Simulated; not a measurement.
# BaNd2NiB5, r2SCAN: a self-consistent calculation at fixed positions

Program: an electronic-structure code (development build), plane waves with its own PAW datasets. The cell is a known structure type with other elements put in, at an estimated volume. It was generated, and needn't be a real material.

## Input

Lengths are in Å, energies in eV and positions fractional. Keys for the starting density, mixing and convergence are left out.

```yaml
crystal:
  lattice:
    - [0.0, 5.85088123, 0.0]
    - [3.77663941, 0.0, 0.0]
    - [1.88831971, 2.92544062, -5.74485087]
  atoms:
    - { symbol: Ba, position: [0.0, 0.0, 0.0] }
    - { symbol: Nd, position: [0.7023, 0.2023, 0.5954] }
    - { symbol: Nd, position: [0.2977, 0.7977, 0.4046] }
    - { symbol: Ni, position: [0.5, 0.5, 0.0] }
    - { symbol: B, position: [0.112, 0.356, 0.288] }
    - { symbol: B, position: [0.6, 0.356, 0.288] }
    - { symbol: B, position: [0.888, 0.644, 0.712] }
    - { symbol: B, position: [0.4, 0.644, 0.712] }
    - { symbol: B, position: [0.5, 0.0, 0.0] }
kpoints:
  mp_grid: { grid: [4, 5, 3], shift: [0.5, 0.5, 0.0] }
magnetization:
  spin_polarized: false
scf:
  occupations: { method: gaussian, width: 0.1636 }
  lower_state_search: standard
hamiltonian:
  pseudopotentials: { kind: paw }
  xc: r2scan
basis:
  ecutwfc: 500
```

## Result

- Free energy: -27271.5748 eV per cell, -3030.1750 eV per atom (its zero depends on the PAW datasets)
- Energy extrapolated to zero smearing: -27271.4614 eV per cell
- Valence electrons: 71
- k-points at the start of the run: 30
- Spin: not polarised

Electrons near each atom are the smooth valence density's integral over a sphere (radii in Å: Ba 1.40, Nd 1.40, Ni 1.38, B 1.15). The spheres may overlap, only waves up to 11 Å⁻¹ are summed, and the values aren't ionic charges.

| Atom | Electrons |
|---|---|
| Ba 1 | 7.52 |
| Nd 2 | 12.10 |
| Nd 3 | 12.10 |
| Ni 4 | 18.58 |
| B 5 | 2.69 |
| B 6 | 2.69 |
| B 7 | 2.69 |
| B 8 | 2.69 |
| B 9 | 3.10 |

Long-wave Fourier components of the smooth valence density, as its integral over the cell times exp(-iG·r), in electrons:

| h k l | d, Å | Re | Im |
|---|---|---|---|
| 0 0 1 | 5.745 | 5.41 | 0.00 |
| 1 0 0 | 5.214 | -18.3 | 0.00 |
| 1 0 1 | 5.214 | -18.3 | 0.00 |
| 0 1 0 | 3.588 | -7.92 | 0.00 |
| 0 1 1 | 3.588 | -7.92 | 0.00 |
| 1 0 2 | 3.204 | -0.45 | 0.00 |
| 1 0 -1 | 3.204 | -0.45 | 0.00 |
| 1 1 1 | 3.173 | 2.40 | 0.00 |
| 1 -1 0 | 3.173 | 2.40 | 0.00 |
| 2 0 1 | 2.925 | 25.3 | 0.00 |
| 0 0 2 | 2.872 | 17.7 | 0.00 |
| 1 1 0 | 2.777 | 24.5 | 0.00 |
| 1 1 2 | 2.777 | 24.5 | 0.00 |
| 1 -1 1 | 2.777 | 24.5 | 0.00 |

This state isn't known to be the ground state.
